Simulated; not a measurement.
# Li5O6Re, PBE +U: a self-consistent calculation at fixed positions

Program: an electronic-structure code (development build), plane waves with its own PAW datasets. The cell matches entry 1535231 of the Crystallography Open Database, at 1.041 times its volume per atom.

## Input

Lengths are in Å, energies in eV and positions fractional. Keys for the starting density, mixing and convergence are left out.

```yaml
crystal:
  lattice:
    - [2.56784198, 4.4241426, 0.0]
    - [2.56784198, -4.4241426, 0.0]
    - [1.76317144, 0.0, -4.78186403]
  atoms:
    - { symbol: Li, position: [0.6686, 0.3314, 0.0] }
    - { symbol: Li, position: [0.3314, 0.6686, 0.0] }
    - { symbol: Li, position: [0.8238, 0.1762, 0.5] }
    - { symbol: Li, position: [0.1762, 0.8238, 0.5] }
    - { symbol: O, position: [0.6184, 0.9228, 0.2361] }
    - { symbol: O, position: [0.0772, 0.3816, 0.7639] }
    - { symbol: O, position: [0.3816, 0.0772, 0.7639] }
    - { symbol: O, position: [0.9228, 0.6184, 0.2361] }
    - { symbol: O, position: [0.7756, 0.7756, 0.7723] }
    - { symbol: O, position: [0.2244, 0.2244, 0.2277] }
    - { symbol: Li, position: [0.5, 0.5, 0.5] }
    - { symbol: Re, position: [0.0, 0.0, 0.0] }
kpoints:
  mp_grid: { grid: [4, 4, 4], shift: [0.5, 0.5, 0.0] }
magnetization:
  spin_polarized: true
scf:
  occupations: { method: cold, width: 0.0362 }
hamiltonian:
  pseudopotentials: { kind: paw }
  xc: pbe
  hubbard:
    projectors: all-electron-ortho-atomic
    sites: [{ species: Re, l: d, u_eff: 1.57 }]
basis:
  ecutwfc: 420
```

## Result

- Free energy: -15303.2045 eV per cell, -1275.2670 eV per atom (its zero depends on the PAW datasets)
- Energy extrapolated to zero smearing: -15303.2045 eV per cell
- Valence electrons: 66
- k-points at the start of the run: 22
- Spin: collinear, with every site's spin moment under 0.01 μB

Electrons near each atom are the smooth valence density's integral over a sphere (radii in Å: Li 1.40, O 0.95, Re 1.40). The spheres may overlap, only waves up to 11 Å⁻¹ are summed, and the values aren't ionic charges.

| Atom | Electrons |
|---|---|
| Li 1 | 3.40 |
| Li 2 | 3.40 |
| Li 3 | 3.26 |
| Li 4 | 3.26 |
| O 5 | 5.73 |
| O 6 | 5.73 |
| O 7 | 5.73 |
| O 8 | 5.73 |
| O 9 | 5.73 |
| O 10 | 5.73 |
| Li 11 | 3.32 |
| Re 12 | 14.73 |

Eigenvalues of the Hubbard occupation matrices (spin up; spin down):

- Re 12 5d: 0.46 0.46 0.46 0.46 0.47; 0.46 0.46 0.46 0.46 0.47

Long-wave Fourier components of the smooth valence density, as its integral over the cell times exp(-iG·r), in electrons:

| h k l | d, Å | Re | Im |
|---|---|---|---|
| 0 0 1 | 4.782 | 12.3 | 0.00 |
| 1 -1 0 | 4.424 | 11.4 | 0.00 |
| 0 1 0 | 4.232 | 11.3 | 0.00 |
| 1 0 0 | 4.232 | 11.3 | 0.00 |
| 0 1 1 | 3.792 | 9.84 | 0.00 |
| 1 0 1 | 3.792 | 9.84 | 0.00 |
| 1 -1 1 | 3.247 | 7.63 | 0.00 |
| 1 -1 -1 | 3.247 | 7.63 | 0.00 |
| 0 1 -1 | 2.778 | 4.57 | 0.00 |
| 1 0 -1 | 2.778 | 4.57 | 0.00 |
| 1 1 1 | 2.532 | 3.96 | 0.00 |
| 1 -2 0 | 2.516 | 4.09 | 0.00 |
| 2 -1 0 | 2.516 | 4.09 | 0.00 |
| 0 1 2 | 2.420 | 1.42 | 0.00 |

This state isn't known to be the ground state.
